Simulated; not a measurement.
# Bi2Ag2K4, a composed functional: a self-consistent calculation at fixed positions

Program: an electronic-structure code (development build), plane waves with its own PAW datasets. The cell matches entry 7209319 of the Crystallography Open Database, at 0.991 times its volume per atom.

## Input

Lengths are in Å, energies in eV and positions fractional. Keys for the starting density, mixing and convergence are left out.

```yaml
crystal:
  lattice:
    - [5.26367004, 4.17704119, 0.0]
    - [5.26367004, -4.17704119, 0.0]
    - [0.0, 0.0, -6.3104226]
  atoms:
    - { symbol: Bi, position: [0.2302, 0.7698, 0.75] }
    - { symbol: Bi, position: [0.7698, 0.2302, 0.25] }
    - { symbol: Ag, position: [0.496, 0.496, 0.0] }
    - { symbol: Ag, position: [0.504, 0.504, 0.5] }
    - { symbol: K, position: [0.678, 0.976, 0.737] }
    - { symbol: K, position: [0.322, 0.024, 0.237] }
    - { symbol: K, position: [0.976, 0.678, 0.263] }
    - { symbol: K, position: [0.024, 0.322, 0.763] }
kpoints:
  mp_grid: { grid: [3, 3, 3], shift: [0.0, 0.0, 0.5] }
magnetization:
  spin_polarized: false
scf:
  occupations: { method: fermi_dirac }
  lower_state_search: "off"
hamiltonian:
  pseudopotentials: { kind: paw }
  xc:
    exchange: { pbe: { weight: 1.0, kappa: 0.628, mu: 0.1223 } }
    correlation: pbesol
basis:
  ecutwfc: 420
```

## Result

- Free energy: -45575.8547 eV per cell, -5696.9818 eV per atom (its zero depends on the PAW datasets)
- Energy extrapolated to zero smearing: -45575.8543 eV per cell
- Valence electrons: 104
- k-points at the start of the run: 8
- Spin: not polarised

Electrons near each atom are the smooth valence density's integral over a sphere (radii in Å: Bi 1.40, Ag 1.40, K 1.40). The spheres may overlap, only waves up to 11 Å⁻¹ are summed, and the values aren't ionic charges.

| Atom | Electrons |
|---|---|
| Bi 1 | 12.97 |
| Bi 2 | 12.97 |
| Ag 3 | 18.03 |
| Ag 4 | 18.03 |
| K 5 | 7.83 |
| K 6 | 7.83 |
| K 7 | 7.83 |
| K 8 | 7.83 |

Long-wave Fourier components of the smooth valence density, as its integral over the cell times exp(-iG·r), in electrons:

| h k l | d, Å | Re | Im |
|---|---|---|---|
| 0 1 0 | 6.544 | -23.0 | 0.00 |
| 1 0 0 | 6.544 | -23.0 | 0.00 |
| 1 1 0 | 5.264 | 41.0 | 0.00 |
| 0 1 1 | 4.543 | -12.3 | -1.93 |
| 0 1 -1 | 4.543 | 12.3 | -1.93 |
| 1 0 1 | 4.543 | 12.3 | -1.93 |
| 1 0 -1 | 4.543 | -12.3 | -1.93 |
| 1 -1 0 | 4.177 | 2.17 | 0.00 |
| 1 1 1 | 4.042 | 0.00 | -0.18 |
| 1 1 -1 | 4.042 | 0.00 | -0.18 |
| 1 -1 1 | 3.483 | -17.0 | 0.00 |
| 1 -1 -1 | 3.483 | 17.0 | 0.00 |
| 0 2 0 | 3.272 | 13.7 | 0.00 |
| 2 0 0 | 3.272 | 13.7 | 0.00 |

This state isn't known to be the ground state.
